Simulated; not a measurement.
# Bi2O6La2, r2SCAN: a self-consistent calculation at fixed positions

Program: an electronic-structure code (development build), plane waves with its own PAW datasets. The cell is a known structure type with other elements put in, at an estimated volume. It was generated, and needn't be a real material.

## Input

Lengths are in Å, energies in eV and positions fractional. Keys for the starting density, mixing and convergence are left out.

```yaml
crystal:
  lattice:
    - [2.976351, 1.7184, 4.808642]
    - [-2.976351, 1.7184, 4.808642]
    - [0.0, -3.436789, 4.808642]
  atoms:
    - { symbol: Bi, position: [0.0, 0.0, 0.0] }
    - { symbol: Bi, position: [0.5, 0.5, 0.5] }
    - { symbol: O, position: [0.8048, 0.6952, 0.25] }
    - { symbol: O, position: [0.25, 0.8048, 0.6952] }
    - { symbol: O, position: [0.6952, 0.25, 0.8048] }
    - { symbol: O, position: [0.1952, 0.3048, 0.75] }
    - { symbol: O, position: [0.75, 0.1952, 0.3048] }
    - { symbol: O, position: [0.3048, 0.75, 0.1952] }
    - { symbol: La, position: [0.25, 0.25, 0.25] }
    - { symbol: La, position: [0.75, 0.75, 0.75] }
kpoints:
  mp_grid: { grid: [4, 4, 4], shift: [0.5, 0.5, 0.5] }
magnetization:
  spin_polarized: false
scf:
  occupations: { method: cold, width: 0.0284 }
  lower_state_search: "off"
hamiltonian:
  pseudopotentials: { kind: paw }
  xc: r2scan
basis:
  ecutwfc: 500
```

## Result

- Free energy: -40765.1578 eV per cell, -4076.5158 eV per atom (its zero depends on the PAW datasets)
- Energy extrapolated to zero smearing: -40765.1575 eV per cell
- Valence electrons: 88
- k-points at the start of the run: 10
- Spin: not polarised

Electrons near each atom are the smooth valence density's integral over a sphere (radii in Å: Bi 1.40, O 0.95, La 1.40). The spheres may overlap, only waves up to 11 Å⁻¹ are summed, and the values aren't ionic charges.

| Atom | Electrons |
|---|---|
| Bi 1 | 13.34 |
| Bi 2 | 13.34 |
| O 3 | 5.76 |
| O 4 | 5.76 |
| O 5 | 5.76 |
| O 6 | 5.76 |
| O 7 | 5.76 |
| O 8 | 5.76 |
| La 9 | 8.06 |
| La 10 | 8.06 |

Long-wave Fourier components of the smooth valence density, as its integral over the cell times exp(-iG·r), in electrons:

| h k l | d, Å | Re | Im |
|---|---|---|---|
| 1 1 0 | 4.194 | 17.9 | 0.00 |
| 0 1 1 | 4.194 | 17.9 | 0.00 |
| 1 0 1 | 4.194 | 17.9 | 0.00 |
| 0 1 -1 | 2.976 | 13.5 | 0.00 |
| 1 0 -1 | 2.976 | 13.5 | 0.00 |
| 1 -1 0 | 2.976 | 13.5 | 0.00 |
| 1 1 2 | 2.955 | 15.4 | 0.00 |
| 1 2 1 | 2.955 | 15.4 | 0.00 |
| 2 1 1 | 2.955 | 15.4 | 0.00 |
| 0 1 2 | 2.531 | 10.6 | 0.00 |
| 0 2 1 | 2.531 | -10.6 | 0.00 |
| 1 0 2 | 2.531 | -10.6 | 0.00 |
| 1 2 0 | 2.531 | 10.6 | 0.00 |
| 2 0 1 | 2.531 | 10.6 | 0.00 |

This state isn't known to be the ground state.
